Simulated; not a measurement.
# W3Al6, PBE: a self-consistent calculation at fixed positions

Program: an electronic-structure code (development build), plane waves with its own PAW datasets. The cell matches entry 1528542 of the Crystallography Open Database, at 1.035 times its volume per atom.

## Input

Lengths are in Å, energies in eV and positions fractional. Keys for the starting density, mixing and convergence are left out.

```yaml
crystal:
  lattice:
    - [4.797247, 0.0, 0.0]
    - [-2.398623, 4.154542, 0.0]
    - [0.0, 0.0, 6.682378]
  atoms:
    - { symbol: W, position: [0.5, 0.5, 0.1667] }
    - { symbol: W, position: [0.0, 0.5, 0.83337] }
    - { symbol: W, position: [0.5, 0.0, 0.50003] }
    - { symbol: Al, position: [0.8382, 0.1618, 0.1667] }
    - { symbol: Al, position: [0.6764, 0.8382, 0.83337] }
    - { symbol: Al, position: [0.8382, 0.6764, 0.50003] }
    - { symbol: Al, position: [0.1618, 0.8382, 0.1667] }
    - { symbol: Al, position: [0.3236, 0.1618, 0.83337] }
    - { symbol: Al, position: [0.1618, 0.3236, 0.50003] }
kpoints:
  mp_grid: { grid: [4, 4, 3], shift: [0.0, 0.0, 0.0] }
magnetization:
  spin_polarized: false
scf:
  occupations: { method: fermi_dirac }
  lower_state_search: "off"
hamiltonian:
  pseudopotentials: { kind: paw }
  xc: pbe
basis:
  ecutwfc: 420
```

## Result

- Free energy: -34379.5471 eV per cell, -3819.9497 eV per atom (its zero depends on the PAW datasets)
- Energy extrapolated to zero smearing: -34379.4528 eV per cell
- Valence electrons: 60
- k-points at the start of the run: 8
- Spin: not polarised

Electrons near each atom are the smooth valence density's integral over a sphere (radii in Å: W 1.40, Al 1.40). The spheres may overlap, only waves up to 11 Å⁻¹ are summed, and the values aren't ionic charges.

| Atom | Electrons |
|---|---|
| W 1 | 12.52 |
| W 2 | 12.52 |
| W 3 | 12.52 |
| Al 4 | 2.58 |
| Al 5 | 2.58 |
| Al 6 | 2.58 |
| Al 7 | 2.58 |
| Al 8 | 2.58 |
| Al 9 | 2.58 |

Long-wave Fourier components of the smooth valence density, as its integral over the cell times exp(-iG·r), in electrons:

| h k l | d, Å | Re | Im |
|---|---|---|---|
| 0 1 0 | 4.154 | -8.27 | 0.00 |
| 1 -1 0 | 4.154 | -8.27 | 0.00 |
| 1 0 0 | 4.154 | -8.27 | 0.00 |
| 0 1 1 | 3.528 | -15.5 | 0.00 |
| 0 1 -1 | 3.528 | -15.5 | 0.00 |
| 1 -1 1 | 3.528 | 7.77 | -13.5 |
| 1 -1 -1 | 3.528 | 7.77 | 13.5 |
| 1 0 1 | 3.528 | 7.77 | 13.5 |
| 1 0 -1 | 3.528 | 7.77 | -13.5 |
| 0 1 2 | 2.604 | 11.7 | 0.00 |
| 0 1 -2 | 2.604 | 11.7 | 0.00 |
| 1 0 2 | 2.604 | -5.85 | 10.1 |
| 1 0 -2 | 2.604 | -5.85 | -10.1 |
| 1 -1 2 | 2.604 | -5.86 | -10.1 |

This state isn't known to be the ground state.
